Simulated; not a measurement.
# Si4Ag4Gd2, PBE: a self-consistent calculation at fixed positions

Program: an electronic-structure code (development build), plane waves with its own PAW datasets. The cell is a slab in vacuum. It was generated, and needn't be a real material.

## Input

Lengths are in Å, energies in eV and positions fractional. Keys for the starting density, mixing and convergence are left out.

```yaml
crystal:
  lattice:
    - [6.396673, 0.0, 0.0]
    - [1.223315, -4.101804, 0.0]
    - [0.0, 0.0, 17.300217]
  atoms:
    - { symbol: Si, position: [0.240584, 0.399374, 0.043223] }
    - { symbol: Si, position: [0.00215, 0.481569, 0.263877] }
    - { symbol: Si, position: [0.550963, 0.754304, 0.19482] }
    - { symbol: Si, position: [0.35296, 0.866954, 0.413432] }
    - { symbol: Ag, position: [0.322846, 0.313326, 0.162302] }
    - { symbol: Ag, position: [0.118967, 0.529526, 0.392161] }
    - { symbol: Ag, position: [0.472324, 0.782665, 0.050255] }
    - { symbol: Ag, position: [0.238166, 0.90346, 0.263689] }
    - { symbol: Gd, position: [0.894862, 0.077163, 0.120288] }
    - { symbol: Gd, position: [0.67138, 0.203434, 0.339601] }
kpoints:
  mp_grid: { grid: [3, 5, 1], shift: [0.0, 0.5, 0.0] }
magnetization:
  spin_polarized: false
scf:
  occupations: { method: cold, width: 0.0801 }
  lower_state_search: "off"
hamiltonian:
  pseudopotentials: { kind: paw }
  xc: pbe
basis:
  ecutwfc: 420
```

## Result

- Free energy: -51552.0904 eV per cell, -5155.2090 eV per atom (its zero depends on the PAW datasets)
- Energy extrapolated to zero smearing: -51552.1207 eV per cell
- Valence electrons: 128
- k-points at the start of the run: 8
- Spin: not polarised

Electrons near each atom are the smooth valence density's integral over a sphere (radii in Å: Si 1.40, Ag 1.40, Gd 1.40). The spheres may overlap, only waves up to 11 Å⁻¹ are summed, and the values aren't ionic charges.

| Atom | Electrons |
|---|---|
| Si 1 | 3.46 |
| Si 2 | 3.35 |
| Si 3 | 3.45 |
| Si 4 | 3.07 |
| Ag 5 | 18.48 |
| Ag 6 | 18.18 |
| Ag 7 | 18.10 |
| Ag 8 | 18.40 |
| Gd 9 | 15.74 |
| Gd 10 | 15.74 |

Long-wave Fourier components of the smooth valence density, as its integral over the cell times exp(-iG·r), in electrons:

| h k l | d, Å | Re | Im |
|---|---|---|---|
| 0 0 1 | 17.300 | 16.2 | -89.6 |
| 0 0 2 | 8.650 | -15.2 | -7.92 |
| 1 0 0 | 6.130 | -7.18 | -28.4 |
| 1 0 1 | 5.778 | -37.6 | -0.23 |
| 1 0 -1 | 5.778 | 4.76 | -2.09 |
| 0 0 3 | 5.767 | 10.5 | -27.7 |
| 1 0 2 | 5.001 | -8.60 | 19.8 |
| 1 0 -2 | 5.001 | -3.31 | -1.66 |
| 0 0 4 | 4.325 | -23.6 | -11.8 |
| 1 0 3 | 4.200 | -1.38 | 6.57 |
| 1 0 -3 | 4.200 | -13.6 | 8.93 |
| 0 1 0 | 4.102 | 7.77 | -4.11 |
| 0 1 1 | 3.991 | 4.63 | -3.99 |
| 0 1 -1 | 3.991 | 23.4 | 12.6 |

A later search on this cell and these settings reached a state 1.7 meV per atom lower, so the state above isn't the ground state.
